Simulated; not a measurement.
# C4La2B4, PBE: a self-consistent calculation at fixed positions

Program: an electronic-structure code (development build), plane waves with its own PAW datasets. The cell matches entry 2107218 of the Crystallography Open Database, at 0.971 times its volume per atom.

## Input

Lengths are in Å, energies in eV and positions fractional. Keys for the starting density, mixing and convergence are left out.

```yaml
crystal:
  lattice:
    - [3.784363, 0.0, 0.0]
    - [0.0, 3.784363, 0.0]
    - [0.0, 0.0, 7.846083]
  atoms:
    - { symbol: C, position: [0.173, 0.5, 0.25] }
    - { symbol: C, position: [0.5, 0.827, 0.75] }
    - { symbol: C, position: [0.827, 0.5, 0.25] }
    - { symbol: C, position: [0.5, 0.173, 0.75] }
    - { symbol: La, position: [0.0, 0.0, 0.0] }
    - { symbol: La, position: [0.0, 0.0, 0.5] }
    - { symbol: B, position: [0.5, 0.226, 0.25] }
    - { symbol: B, position: [0.226, 0.5, 0.75] }
    - { symbol: B, position: [0.5, 0.774, 0.25] }
    - { symbol: B, position: [0.774, 0.5, 0.75] }
kpoints:
  mp_grid: { grid: [5, 5, 3], shift: [0.0, 0.0, 0.5] }
magnetization:
  spin_polarized: false
scf:
  occupations: { method: fermi_dirac }
  lower_state_search: "off"
hamiltonian:
  pseudopotentials: { kind: paw }
  xc: pbe
basis:
  ecutwfc: 420
```

## Result

- Free energy: -14130.1237 eV per cell, -1413.0124 eV per atom (its zero depends on the PAW datasets)
- Energy extrapolated to zero smearing: -14130.0780 eV per cell
- Valence electrons: 50
- k-points at the start of the run: 12
- Spin: not polarised

Electrons near each atom are the smooth valence density's integral over a sphere (radii in Å: C 1.06, La 1.40, B 1.15). The spheres may overlap, only waves up to 11 Å⁻¹ are summed, and the values aren't ionic charges.

| Atom | Electrons |
|---|---|
| C 1 | 4.63 |
| C 2 | 4.63 |
| C 3 | 4.63 |
| C 4 | 4.63 |
| La 5 | 8.35 |
| La 6 | 8.35 |
| B 7 | 3.56 |
| B 8 | 3.56 |
| B 9 | 3.56 |
| B 10 | 3.56 |

Long-wave Fourier components of the smooth valence density, as its integral over the cell times exp(-iG·r), in electrons:

| h k l | d, Å | Re | Im |
|---|---|---|---|
| 0 0 2 | 3.923 | -7.74 | 0.00 |
| 0 1 0 | 3.784 | 5.04 | 0.00 |
| 1 0 0 | 3.784 | 5.04 | 0.00 |
| 0 1 1 | 3.409 | 0.00 | 3.76 |
| 0 1 -1 | 3.409 | 0.00 | -3.76 |
| 1 0 1 | 3.409 | 0.00 | -3.76 |
| 1 0 -1 | 3.409 | 0.00 | 3.76 |
| 0 1 2 | 2.724 | 11.0 | 0.00 |
| 0 1 -2 | 2.724 | 11.0 | 0.00 |
| 1 0 2 | 2.724 | 11.0 | 0.00 |
| 1 0 -2 | 2.724 | 11.0 | 0.00 |
| 1 1 0 | 2.676 | 1.59 | 0.00 |
| 1 -1 0 | 2.676 | 1.59 | 0.00 |
| 1 1 2 | 2.211 | 7.54 | 0.00 |

This state isn't known to be the ground state.
